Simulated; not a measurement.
# Sb2Cd2Br2S4, PBE: a self-consistent calculation at fixed positions

Program: an electronic-structure code (development build), plane waves with its own PAW datasets. The cell is a slab in vacuum. It was generated, and needn't be a real material.

## Input

Lengths are in Å, energies in eV and positions fractional. Keys for the starting density, mixing and convergence are left out.

```yaml
crystal:
  lattice:
    - [4.007711, 0.0, 0.0]
    - [-0.015612, -10.103227, 0.0]
    - [0.0, 0.0, 18.798098]
  atoms:
    - { symbol: Sb, position: [0.94167, 0.318432, 0.229023] }
    - { symbol: Sb, position: [0.435094, 0.696222, 0.185381] }
    - { symbol: Cd, position: [0.980318, 0.993133, 0.025888] }
    - { symbol: Cd, position: [0.959718, 0.490853, 0.037374] }
    - { symbol: Br, position: [0.961661, 0.937176, 0.283893] }
    - { symbol: Br, position: [0.452617, 0.084243, 0.127796] }
    - { symbol: S, position: [0.94028, 0.554545, 0.283167] }
    - { symbol: S, position: [0.469078, 0.453406, 0.143471] }
    - { symbol: S, position: [0.481698, 0.275938, 0.330448] }
    - { symbol: S, position: [0.988226, 0.745923, 0.084239] }
kpoints:
  mp_grid: { grid: [5, 2, 1], shift: [0.0, 0.0, 0.0] }
magnetization:
  spin_polarized: false
scf:
  occupations: { method: gaussian, width: 0.0273 }
  lower_state_search: "off"
hamiltonian:
  pseudopotentials: { kind: paw }
  xc: pbe
basis:
  ecutwfc: 420
```

## Result

- Free energy: -38651.5585 eV per cell, -3865.1558 eV per atom (its zero depends on the PAW datasets)
- Energy extrapolated to zero smearing: -38651.5555 eV per cell
- Valence electrons: 108
- k-points at the start of the run: 6
- Spin: not polarised

Electrons near each atom are the smooth valence density's integral over a sphere (radii in Å: Sb 1.40, Cd 1.40, Br 1.40, S 1.32). The spheres may overlap, only waves up to 11 Å⁻¹ are summed, and the values aren't ionic charges.

| Atom | Electrons |
|---|---|
| Sb 1 | 12.81 |
| Sb 2 | 12.75 |
| Cd 3 | 18.49 |
| Cd 4 | 18.50 |
| Br 5 | 5.85 |
| Br 6 | 5.97 |
| S 7 | 5.04 |
| S 8 | 5.21 |
| S 9 | 4.96 |
| S 10 | 5.18 |

Long-wave Fourier components of the smooth valence density, as the integral over the cell of the density times exp(-iG·r), in electrons:

| h k l | d, Å | Re | Im |
|---|---|---|---|
| 0 0 1 | 18.798 | 54.2 | -66.1 |
| 0 1 0 | 10.103 | -10.5 | -0.16 |
| 0 0 2 | 9.399 | -0.76 | -35.4 |
| 0 1 1 | 8.899 | -3.48 | 18.0 |
| 0 1 -1 | 8.899 | 0.29 | -5.00 |
| 0 1 2 | 6.882 | 18.3 | 11.2 |
| 0 1 -2 | 6.882 | 1.72 | -1.55 |
| 0 0 3 | 6.266 | 15.0 | -6.00 |
| 0 1 3 | 5.325 | 13.7 | -9.45 |
| 0 1 -3 | 5.325 | 2.50 | -2.13 |
| 0 2 0 | 5.052 | 21.4 | 5.01 |
| 0 2 1 | 4.878 | 32.2 | 2.58 |
| 0 2 -1 | 4.878 | 25.3 | -4.72 |
| 0 0 4 | 4.699 | 25.6 | -18.5 |

This state isn't known to be the ground state.
